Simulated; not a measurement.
# Eu2Si2Sr2S8, a composed functional: a self-consistent calculation at fixed positions

Program: an electronic-structure code (development build), plane waves with its own PAW datasets. The cell is a known structure type with other elements put in, then strained and with its atoms displaced. It was generated, and needn't be a real material.

## Input

Lengths are in Å, energies in eV and positions fractional. Keys for the starting density, mixing and convergence are left out.

```yaml
crystal:
  lattice:
    - [6.507084, 0.009076, -0.030329]
    - [0.009296, 6.656827, 0.005446]
    - [-2.694443, 0.003043, 8.312204]
  atoms:
    - { symbol: Eu, position: [0.270678, 0.212098, 0.457659] }
    - { symbol: Eu, position: [0.723179, 0.711345, 0.545357] }
    - { symbol: Si, position: [0.712654, 0.163945, 0.322665] }
    - { symbol: Si, position: [0.265295, 0.678954, 0.682374] }
    - { symbol: Sr, position: [0.234295, 0.183915, 0.945262] }
    - { symbol: Sr, position: [0.795012, 0.694703, 0.072839] }
    - { symbol: S, position: [0.468915, 0.947353, 0.706866] }
    - { symbol: S, position: [0.501985, 0.441667, 0.292014] }
    - { symbol: S, position: [0.511613, 0.440627, 0.723267] }
    - { symbol: S, position: [0.487949, 0.935763, 0.262387] }
    - { symbol: S, position: [0.941682, 0.18911, 0.172473] }
    - { symbol: S, position: [0.078801, 0.671464, 0.819743] }
    - { symbol: S, position: [0.089258, 0.650036, 0.43992] }
    - { symbol: S, position: [0.92206, 0.132969, 0.575971] }
kpoints:
  mp_grid: { grid: [3, 3, 2], shift: [0.0, 0.5, 0.5] }
magnetization:
  spin_polarized: false
scf:
  occupations: { method: cold, width: 0.0386 }
  lower_state_search: "off"
hamiltonian:
  pseudopotentials: { kind: paw }
  xc: { exchange: { b88: 0.41, rpbe: 0.59 }, correlation: pbesol }
basis:
  ecutwfc: 420
```

## Result

- Free energy: -33268.7506 eV per cell, -2376.3393 eV per atom (its zero depends on the PAW datasets)
- Energy extrapolated to zero smearing: -33268.7476 eV per cell
- Valence electrons: 110
- k-points at the start of the run: 9
- Spin: not polarised

Electrons near each atom are the smooth valence density's integral over a sphere (radii in Å: Eu 1.40, Si 1.40, Sr 1.40, S 1.32). The spheres may overlap, only waves up to 11 Å⁻¹ are summed, and the values aren't ionic charges.

| Atom | Electrons |
|---|---|
| Eu 1 | 14.83 |
| Eu 2 | 14.81 |
| Si 3 | 3.83 |
| Si 4 | 4.32 |
| Sr 5 | 7.91 |
| Sr 6 | 7.89 |
| S 7 | 5.45 |
| S 8 | 5.40 |
| S 9 | 5.43 |
| S 10 | 5.50 |
| S 11 | 5.39 |
| S 12 | 5.61 |
| S 13 | 5.51 |
| S 14 | 5.41 |

Long-wave Fourier components of the smooth valence density, as its integral over the cell times exp(-iG·r), in electrons:

| h k l | d, Å | Re | Im |
|---|---|---|---|
| 0 0 1 | 8.300 | -26.1 | -0.01 |
| 0 1 0 | 6.657 | 0.59 | 0.31 |
| 1 0 0 | 6.181 | -4.52 | -2.25 |
| 1 0 -1 | 5.923 | 2.02 | 0.07 |
| 0 1 1 | 5.197 | -9.69 | -3.66 |
| 0 1 -1 | 5.189 | 10.6 | 2.36 |
| 1 1 0 | 4.537 | -25.9 | -5.30 |
| 1 -1 0 | 4.522 | 25.4 | -6.68 |
| 1 1 -1 | 4.429 | 9.77 | -1.57 |
| 1 -1 -1 | 4.421 | -12.4 | -0.32 |
| 1 0 1 | 4.348 | 9.35 | -0.17 |
| 0 0 2 | 4.150 | 12.5 | -2.83 |
| 1 0 -2 | 4.087 | -10.1 | 0.43 |
| 1 1 1 | 3.646 | 6.98 | 1.07 |

This state isn't known to be the ground state.
